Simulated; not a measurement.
# Fe2Ga4Pr4, r2SCAN: a self-consistent calculation at fixed positions

Program: an electronic-structure code (development build), plane waves with its own PAW datasets. The cell is a known structure type with other elements put in, at an estimated volume. It was generated, and needn't be a real material.

## Input

Lengths are in Å, energies in eV and positions fractional. Keys for the starting density, mixing and convergence are left out.

```yaml
crystal:
  lattice:
    - [0.0, 4.369808, 0.0]
    - [5.516539, -2.184904, 0.0]
    - [-0.51045, 2.184904, -9.20092]
  atoms:
    - { symbol: Fe, position: [0.2715, 0.9142, 0.3712] }
    - { symbol: Fe, position: [0.7285, 0.0858, 0.6288] }
    - { symbol: Ga, position: [0.3537, 0.2705, 0.5631] }
    - { symbol: Ga, position: [0.6463, 0.7295, 0.4369] }
    - { symbol: Ga, position: [0.4951, 0.867, 0.8768] }
    - { symbol: Ga, position: [0.5049, 0.133, 0.1232] }
    - { symbol: Pr, position: [0.99902, 0.67164, 0.6736] }
    - { symbol: Pr, position: [0.00098, 0.32836, 0.3264] }
    - { symbol: Pr, position: [0.18866, 0.26872, 0.8914] }
    - { symbol: Pr, position: [0.81134, 0.73128, 0.1086] }
kpoints:
  mp_grid: { grid: [5, 3, 2], shift: [0.5, 0.5, 0.5] }
magnetization:
  spin_polarized: false
scf:
  occupations: { method: fermi_dirac }
  lower_state_search: standard
hamiltonian:
  pseudopotentials: { kind: paw }
  xc: r2scan
basis:
  ecutwfc: 500
```

## Result

- Free energy: -51924.7269 eV per cell, -5192.4727 eV per atom (its zero depends on the PAW datasets)
- Energy extrapolated to zero smearing: -51924.0729 eV per cell
- Valence electrons: 136
- k-points at the start of the run: 15
- Spin: not polarised

Electrons near each atom are the smooth valence density's integral over a sphere (radii in Å: Fe 1.40, Ga 1.40, Pr 1.40). The spheres may overlap, only waves up to 11 Å⁻¹ are summed, and the values aren't ionic charges.

| Atom | Electrons |
|---|---|
| Fe 1 | 15.53 |
| Fe 2 | 15.53 |
| Ga 3 | 12.22 |
| Ga 4 | 12.22 |
| Ga 5 | 12.19 |
| Ga 6 | 12.19 |
| Pr 7 | 10.42 |
| Pr 8 | 10.42 |
| Pr 9 | 10.41 |
| Pr 10 | 10.41 |

Long-wave Fourier components of the smooth valence density, as its integral over the cell times exp(-iG·r), in electrons:

| h k l | d, Å | Re | Im |
|---|---|---|---|
| 0 0 1 | 9.201 | -19.1 | 0.00 |
| 0 1 0 | 5.508 | 25.8 | 0.00 |
| 0 1 -1 | 4.846 | -5.34 | 0.00 |
| 0 1 1 | 4.615 | 3.67 | 0.00 |
| 0 0 2 | 4.601 | 8.04 | 0.00 |
| 1 0 0 | 3.984 | -15.8 | 0.00 |
| 1 -1 1 | 3.984 | -15.8 | 0.00 |
| 1 0 1 | 3.950 | -6.54 | 0.00 |
| 1 -1 0 | 3.950 | -6.54 | 0.00 |
| 0 1 -2 | 3.631 | 19.2 | 0.00 |
| 0 1 2 | 3.438 | -18.0 | 0.00 |
| 1 0 -1 | 3.419 | 0.61 | 0.00 |
| 1 -1 2 | 3.419 | 0.61 | 0.00 |
| 1 -1 -1 | 3.355 | 10.7 | 0.00 |

This state isn't known to be the ground state.
